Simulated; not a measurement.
# BaCrO3, r2SCANh: a self-consistent calculation at fixed positions

Program: an electronic-structure code (development build), plane waves with its own PAW datasets. The cell is a known structure type with other elements put in, at an estimated volume. It was generated, and needn't be a real material.

## Input

Lengths are in Å, energies in eV and positions fractional. Keys for the starting density, mixing and convergence are left out.

```yaml
crystal:
  lattice:
    - [3.98646347, 0.0, 0.0]
    - [0.0, 3.98646347, 0.0]
    - [0.0, 0.0, 4.00460324]
  atoms:
    - { symbol: Ba, position: [0.0, 0.0, 0.0], spin: 0.0 }
    - { symbol: Cr, position: [0.5, 0.5, 0.49], spin: 3.0 }
    - { symbol: O, position: [0.5, 0.5, 0.019], spin: 0.0 }
    - { symbol: O, position: [0.5, 0.0, 0.517], spin: 0.0 }
    - { symbol: O, position: [0.0, 0.5, 0.517], spin: 0.0 }
kpoints:
  mp_grid: { grid: [3, 3, 3], shift: [0, 0, 0] }
magnetization:
  spin_polarized: true
scf:
  occupations: { method: fermi_dirac, width: 0.1429 }
hamiltonian:
  pseudopotentials: { kind: paw }
  xc: r2scanh
basis:
  ecutwfc: 500
```

## Result

The hybrid ran on the mesh above. Its free energy and density were then corrected to a 5×5×5 mesh, by adding the change that an r2SCAN run showed between the two meshes.

- Free energy: -11056.5005 eV per cell, -2211.3001 eV per atom (its zero depends on the PAW datasets)
- Valence electrons: 42
- Spin: collinear
- Total spin moment of the cell: about 2.0 μB

Electrons near each atom are the smooth valence density's integral over a sphere (radii in Å: Ba 1.40, Cr 1.40, O 0.95). The spheres may overlap, only waves up to 11 Å⁻¹ are summed, and the values aren't ionic charges. The spin moments are the program's own, from other spheres that don't overlap.

| Atom | Electrons | Spin moment, μB |
|---|---|---|
| Ba 1 | 7.42 | 0.00 |
| Cr 2 | 13.88 | 1.79 |
| O 3 | 5.71 | -0.06 |
| O 4 | 5.70 | -0.04 |
| O 5 | 5.70 | -0.04 |

Long-wave Fourier components of the smooth valence density, as the integral over the cell of the density times exp(-iG·r), in electrons:

| h k l | d, Å | Re | Im |
|---|---|---|---|
| 0 0 1 | 4.005 | -10.6 | -0.20 |
| 0 1 0 | 3.986 | -10.6 | 0.00 |
| 1 0 0 | 3.986 | -10.6 | 0.00 |
| 0 1 1 | 2.825 | 7.46 | 1.10 |
| 0 1 -1 | 2.825 | 7.51 | -1.10 |
| 1 0 1 | 2.825 | 7.46 | 1.10 |
| 1 0 -1 | 2.825 | 7.51 | -1.10 |
| 1 1 0 | 2.819 | 7.47 | 0.00 |
| 1 -1 0 | 2.819 | 7.40 | 0.00 |
| 1 1 1 | 2.305 | 5.07 | -1.71 |
| 1 1 -1 | 2.305 | 5.08 | 1.71 |
| 1 -1 1 | 2.305 | 5.07 | -1.71 |
| 1 -1 -1 | 2.305 | 5.07 | 1.71 |
| 0 0 2 | 2.002 | 16.3 | -1.20 |

This state isn't known to be the ground state. The atoms' spin moments are those before the correction to the finer mesh. A hybrid can settle in a wrong state on a partly filled d or f shell, so these values are doubtful.
